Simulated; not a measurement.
# Si2Ru3Sm, PBEsol: a self-consistent calculation at fixed positions

Program: an electronic-structure code (development build), plane waves with its own PAW datasets. The cell is a known structure type with other elements put in, then strained and with its atoms displaced. It was generated, and needn't be a real material.

## Input

Lengths are in Å, energies in eV and positions fractional. Keys for the starting density, mixing and convergence are left out.

```yaml
crystal:
  lattice:
    - [5.70036, -0.116419, -0.012958]
    - [-2.951002, 5.053314, 0.006528]
    - [-0.007015, 3.1e-05, 3.15839]
  atoms:
    - { symbol: Si, position: [0.40614, 0.711015, 0.962009] }
    - { symbol: Si, position: [0.668339, 0.338191, 0.016533] }
    - { symbol: Ru, position: [0.516205, 0.026712, 0.53973] }
    - { symbol: Ru, position: [0.491511, 0.530508, 0.44533] }
    - { symbol: Ru, position: [0.056064, 0.547065, 0.541378] }
    - { symbol: Sm, position: [0.030046, 0.05225, 0.937701] }
kpoints:
  mp_grid: { grid: [4, 4, 6], shift: [0.5, 0.5, 0.0] }
magnetization:
  spin_polarized: false
scf:
  occupations: { method: gaussian, width: 0.0265 }
  lower_state_search: "off"
hamiltonian:
  pseudopotentials: { kind: paw }
  xc: pbesol
basis:
  ecutwfc: 420
```

## Result

- Free energy: -26833.2680 eV per cell, -4472.2113 eV per atom (its zero depends on the PAW datasets)
- Energy extrapolated to zero smearing: -26833.2567 eV per cell
- Valence electrons: 72
- k-points at the start of the run: 48
- Spin: not polarised

Electrons near each atom are the smooth valence density's integral over a sphere (radii in Å: Si 1.40, Ru 1.40, Sm 1.40). The spheres may overlap, only waves up to 11 Å⁻¹ are summed, and the values aren't ionic charges.

| Atom | Electrons |
|---|---|
| Si 1 | 5.65 |
| Si 2 | 4.41 |
| Ru 3 | 15.91 |
| Ru 4 | 15.94 |
| Ru 5 | 15.58 |
| Sm 6 | 13.78 |

Long-wave Fourier components of the smooth valence density, as its integral over the cell times exp(-iG·r), in electrons:

| h k l | d, Å | Re | Im |
|---|---|---|---|
| 1 -1 0 | 5.037 | -3.38 | 5.06 |
| 0 1 0 | 4.992 | -2.81 | 0.49 |
| 1 0 0 | 4.864 | -5.06 | -5.43 |
| 0 0 1 | 3.158 | -18.3 | 5.43 |
| 1 -2 0 | 2.926 | 0.79 | -0.15 |
| 2 -1 0 | 2.848 | 1.72 | -0.39 |
| 1 1 0 | 2.824 | 1.53 | 2.07 |
| 1 -1 -1 | 2.680 | 15.2 | 3.54 |
| 1 -1 1 | 2.671 | 15.2 | -5.29 |
| 0 1 -1 | 2.669 | 12.8 | -10.4 |
| 0 1 1 | 2.669 | 14.7 | 0.89 |
| 1 0 -1 | 2.654 | 13.3 | -4.23 |
| 1 0 1 | 2.644 | 15.5 | 6.88 |
| 2 -2 0 | 2.518 | 29.0 | 6.04 |

This state isn't known to be the ground state.
